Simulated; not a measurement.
# ReCs2Cl6, PBE: a self-consistent calculation at fixed positions

Program: an electronic-structure code (development build), plane waves with its own PAW datasets. The cell is a known structure type with other elements put in, then strained and with its atoms displaced. It was generated, and needn't be a real material.

## Input

Lengths are in Å, energies in eV and positions fractional. Keys for the starting density, mixing and convergence are left out.

```yaml
crystal:
  lattice:
    - [-0.042184, 5.145758, 5.280248]
    - [5.168949, -0.230296, 5.46836]
    - [4.898027, 5.062948, 0.040626]
  atoms:
    - { symbol: Re, position: [0.98822, 0.002491, 0.007944] }
    - { symbol: Cs, position: [0.256969, 0.25271, 0.237597] }
    - { symbol: Cs, position: [0.748639, 0.752216, 0.740854] }
    - { symbol: Cl, position: [0.740944, 0.232466, 0.248155] }
    - { symbol: Cl, position: [0.230636, 0.759473, 0.252454] }
    - { symbol: Cl, position: [0.24427, 0.752306, 0.73549] }
    - { symbol: Cl, position: [0.763575, 0.236779, 0.770761] }
    - { symbol: Cl, position: [0.230714, 0.243527, 0.767884] }
    - { symbol: Cl, position: [0.784371, 0.749276, 0.249149] }
kpoints:
  mp_grid: { grid: [3, 3, 3], shift: [0.0, 0.5, 0.5] }
magnetization:
  spin_polarized: false
scf:
  occupations: { method: fermi_dirac }
  lower_state_search: "off"
hamiltonian:
  pseudopotentials: { kind: paw }
  xc: pbe
basis:
  ecutwfc: 420
```

## Result

- Free energy: -28697.1458 eV per cell, -3188.5718 eV per atom (its zero depends on the PAW datasets)
- Energy extrapolated to zero smearing: -28696.9577 eV per cell
- Valence electrons: 75
- k-points at the start of the run: 14
- Spin: not polarised

Electrons near each atom are the smooth valence density's integral over a sphere (radii in Å: Re 1.40, Cs 1.40, Cl 1.28). The spheres may overlap, only waves up to 11 Å⁻¹ are summed, and the values aren't ionic charges.

| Atom | Electrons |
|---|---|
| Re 1 | 13.21 |
| Cs 2 | 6.69 |
| Cs 3 | 6.69 |
| Cl 4 | 6.21 |
| Cl 5 | 6.17 |
| Cl 6 | 6.14 |
| Cl 7 | 6.20 |
| Cl 8 | 6.16 |
| Cl 9 | 6.19 |

Long-wave Fourier components of the smooth valence density, as the integral over the cell of the density times exp(-iG·r), in electrons:

| h k l | d, Å | Re | Im |
|---|---|---|---|
| 0 1 0 | 6.278 | 14.5 | -0.08 |
| 1 0 0 | 5.988 | 15.2 | 0.74 |
| 1 1 1 | 5.915 | 15.6 | 0.01 |
| 0 0 1 | 5.848 | 13.4 | -0.67 |
| 1 1 0 | 5.349 | 11.2 | 2.79 |
| 1 0 1 | 5.211 | 11.1 | 0.27 |
| 0 1 1 | 5.044 | 11.0 | -3.51 |
| 0 1 -1 | 3.782 | 9.46 | -1.88 |
| 1 2 1 | 3.751 | 9.62 | -1.43 |
| 1 -1 0 | 3.738 | 9.29 | 0.23 |
| 2 1 1 | 3.685 | 9.56 | 3.92 |
| 1 0 -1 | 3.594 | 8.95 | 1.28 |
| 1 1 2 | 3.520 | 8.84 | -1.41 |
| 1 2 0 | 3.283 | 8.76 | 0.56 |

This state isn't known to be the ground state.
